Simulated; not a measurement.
# Cl2I2O4H4, r2SCAN: a self-consistent calculation at fixed positions

Program: an electronic-structure code (development build), plane waves with its own PAW datasets. The cell is a known structure type with other elements put in, at an estimated volume. It was generated, and needn't be a real material.

## Input

Lengths are in Å, energies in eV and positions fractional. Keys for the starting density, mixing and convergence are left out.

```yaml
crystal:
  lattice:
    - [6.459135, 0.0, 0.0]
    - [0.0, 4.034094, 0.0]
    - [-2.808192, 0.0, 6.518036]
  atoms:
    - { symbol: Cl, position: [0.31163, 0.25, 0.13384] }
    - { symbol: Cl, position: [0.68837, 0.75, 0.86616] }
    - { symbol: I, position: [0.2465, 0.75, 0.4404] }
    - { symbol: I, position: [0.7535, 0.25, 0.5596] }
    - { symbol: O, position: [0.0995, 0.75, 0.9196] }
    - { symbol: O, position: [0.9005, 0.25, 0.0804] }
    - { symbol: H, position: [0.1131, 0.75, 0.781] }
    - { symbol: H, position: [0.8869, 0.25, 0.219] }
    - { symbol: O, position: [0.5752, 0.75, 0.1665] }
    - { symbol: O, position: [0.4248, 0.25, 0.8335] }
    - { symbol: H, position: [0.7117, 0.75, 0.3033] }
    - { symbol: H, position: [0.2883, 0.25, 0.6967] }
kpoints:
  mp_grid: { grid: [3, 5, 3], shift: [0.5, 0.0, 0.5] }
magnetization:
  spin_polarized: false
scf:
  occupations: { method: fermi_dirac }
  lower_state_search: "off"
hamiltonian:
  pseudopotentials: { kind: paw }
  xc: r2scan
basis:
  ecutwfc: 500
```

## Result

- Free energy: -19545.9249 eV per cell, -1628.8271 eV per atom (its zero depends on the PAW datasets)
- Energy extrapolated to zero smearing: -19545.7591 eV per cell
- Valence electrons: 76
- k-points at the start of the run: 15
- Spin: not polarised

Electrons near each atom are the smooth valence density's integral over a sphere (radii in Å: Cl 1.28, I 1.40, O 0.95, H 0.66). The spheres may overlap, only waves up to 11 Å⁻¹ are summed, and the values aren't ionic charges.

| Atom | Electrons |
|---|---|
| Cl 1 | 5.78 |
| Cl 2 | 5.78 |
| I 3 | 14.91 |
| I 4 | 14.91 |
| O 5 | 5.53 |
| O 6 | 5.53 |
| H 7 | 0.93 |
| H 8 | 0.93 |
| O 9 | 5.54 |
| O 10 | 5.54 |
| H 11 | 0.94 |
| H 12 | 0.94 |

Long-wave Fourier components of the smooth valence density, as its integral over the cell times exp(-iG·r), in electrons:

| h k l | d, Å | Re | Im |
|---|---|---|---|
| 0 0 1 | 6.518 | -4.30 | 0.00 |
| 1 0 0 | 5.932 | -3.82 | 0.00 |
| 1 0 -1 | 5.635 | 8.16 | 0.00 |
| 1 0 1 | 3.716 | -5.66 | 0.00 |
| 1 0 -2 | 3.500 | -7.62 | 0.00 |
| 0 1 1 | 3.430 | 5.87 | 0.00 |
| 0 1 -1 | 3.430 | -5.87 | 0.00 |
| 1 1 0 | 3.336 | 15.6 | 0.00 |
| 1 -1 0 | 3.336 | -15.6 | 0.00 |
| 1 1 -1 | 3.280 | -12.0 | 0.00 |
| 1 -1 -1 | 3.280 | 12.0 | 0.00 |
| 0 0 2 | 3.259 | 13.4 | 0.00 |
| 2 0 -1 | 3.223 | 20.1 | 0.00 |
| 2 0 0 | 2.966 | -17.3 | 0.00 |

This state isn't known to be the ground state.
